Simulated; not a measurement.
# PdZn, r2SCAN: a self-consistent calculation at fixed positions

Program: an electronic-structure code (development build), plane waves with its own PAW datasets. The cell is a known structure type with other elements put in, then strained and with its atoms displaced. It was generated, and needn't be a real material.

## Input

Lengths are in Å, energies in eV and positions fractional. Keys for the starting density, mixing and convergence are left out.

```yaml
crystal:
  lattice:
    - [3.107289, 0.048632, -0.088098]
    - [0.048632, 3.228372, -0.070991]
    - [-0.088098, -0.070991, 3.027006]
  atoms:
    - { symbol: Pd, position: [0.46858, 0.427046, 0.43709] }
    - { symbol: Zn, position: [0.01955, 0.098615, 0.105473] }
kpoints:
  mp_grid: { grid: [6, 6, 6], shift: [0.5, 0.5, 0.5] }
magnetization:
  spin_polarized: false
scf:
  occupations: { method: fermi_dirac }
  lower_state_search: "off"
hamiltonian:
  pseudopotentials: { kind: paw }
  xc: r2scan
basis:
  ecutwfc: 500
```

## Result

- Free energy: -10310.2035 eV per cell, -5155.1018 eV per atom (its zero depends on the PAW datasets)
- Energy extrapolated to zero smearing: -10310.1915 eV per cell
- Valence electrons: 30
- k-points at the start of the run: 108
- Spin: not polarised

Electrons near each atom are the smooth valence density's integral over a sphere (radii in Å: Pd 1.40, Zn 1.40). The spheres may overlap, only waves up to 11 Å⁻¹ are summed, and the values aren't ionic charges.

| Atom | Electrons |
|---|---|
| Pd 1 | 17.72 |
| Zn 2 | 12.28 |

Long-wave Fourier components of the smooth valence density, as its integral over the cell times exp(-iG·r), in electrons:

| h k l | d, Å | Re | Im |
|---|---|---|---|
| 0 1 0 | 3.225 | -3.92 | -10.6 |
| 1 0 0 | 3.102 | -3.25 | -3.43 |
| 0 0 1 | 3.021 | -4.16 | -9.82 |
| 1 1 0 | 2.269 | 12.1 | 0.61 |
| 0 1 -1 | 2.255 | 15.7 | 0.86 |
| 1 0 -1 | 2.228 | 14.4 | 1.88 |
| 1 -1 0 | 2.204 | 14.2 | 1.09 |
| 0 1 1 | 2.158 | 7.27 | -0.26 |
| 1 0 1 | 2.106 | 11.3 | -0.23 |
| 1 1 -1 | 1.881 | -0.46 | -2.23 |
| 1 -1 -1 | 1.789 | -2.58 | 9.10 |
| 1 -1 1 | 1.772 | -0.34 | -1.78 |
| 1 1 1 | 1.754 | -2.03 | -10.8 |
| 0 2 0 | 1.612 | 4.71 | -1.00 |

This state isn't known to be the ground state.
